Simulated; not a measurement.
# BaTiO3, PBE +U: a self-consistent calculation at fixed positions

Program: an electronic-structure code (development build), plane waves with its own PAW datasets. The cell is a slab in vacuum. It was generated, and needn't be a real material.

## Input

Lengths are in Å, energies in eV and positions fractional. Keys for the starting density, mixing and convergence are left out.

```yaml
crystal:
  lattice:
    - [3.994484, 0.0, 0.0]
    - [0.149154, 4.072328, 0.0]
    - [0.0, 0.0, 18.96423187]
  atoms:
    - { symbol: Ba, position: [0.998914, 0.976607, 0.45256485] }
    - { symbol: Ti, position: [0.507125, 0.478398, 0.54657953] }
    - { symbol: O, position: [0.980365, 0.484013, 0.5487362] }
    - { symbol: O, position: [0.518566, 0.484482, 0.4482122] }
    - { symbol: O, position: [0.508422, 0.985703, 0.55178781] }
kpoints:
  mp_grid: { grid: [5, 5, 1], shift: [0.0, 0.0, 0.0] }
magnetization:
  spin_polarized: true
scf:
  occupations: { method: gaussian, width: 0.0318 }
hamiltonian:
  pseudopotentials: { kind: paw }
  xc: pbe
  hubbard:
    projectors: all-electron-ortho-atomic
    sites: [{ species: Ti, l: d, u_eff: 2.68 }]
efield:
  axis: 3
  dipole_correction: true
basis:
  ecutwfc: 420
```

## Result

- Free energy: -10155.5753 eV per cell, -2031.1151 eV per atom (its zero depends on the PAW datasets)
- Energy extrapolated to zero smearing: -10155.5753 eV per cell
- Valence electrons: 40
- k-points at the start of the run: 13
- Spin: collinear, with every site's spin moment under 0.01 μB

Electrons near each atom are the smooth valence density's integral over a sphere (radii in Å: Ba 1.40, Ti 1.40, O 0.95). The spheres may overlap, only waves up to 11 Å⁻¹ are summed, and the values aren't ionic charges.

| Atom | Electrons |
|---|---|
| Ba 1 | 7.41 |
| Ti 2 | 11.56 |
| O 3 | 5.69 |
| O 4 | 5.65 |
| O 5 | 5.65 |

Eigenvalues of the Hubbard occupation matrices (spin up; spin down):

- Ti 2 3d: 0.18 0.18 0.19 0.27 0.29; 0.18 0.18 0.19 0.27 0.29

Long-wave Fourier components of the smooth valence density, as its integral over the cell times exp(-iG·r), in electrons:

| h k l | d, Å | Re | Im |
|---|---|---|---|
| 0 0 1 | 18.964 | -37.6 | 2.42 |
| 0 0 2 | 9.482 | 30.9 | -4.67 |
| 0 0 3 | 6.321 | -21.4 | 6.54 |
| 0 0 4 | 4.741 | 10.8 | -7.84 |
| 0 1 0 | 4.072 | -8.44 | -0.96 |
| 1 0 0 | 3.992 | -8.48 | 1.98 |
| 0 1 1 | 3.982 | 8.45 | -1.11 |
| 0 1 -1 | 3.982 | 7.68 | 2.94 |
| 1 0 1 | 3.906 | 7.85 | -4.10 |
| 1 0 -1 | 3.906 | 8.24 | 0.38 |
| 0 0 5 | 3.793 | -0.89 | 8.40 |
| 0 1 2 | 3.742 | -7.69 | 2.94 |
| 0 1 -2 | 3.742 | -6.27 | -4.54 |
| 1 0 2 | 3.679 | -6.42 | 5.63 |

This state isn't known to be the ground state.
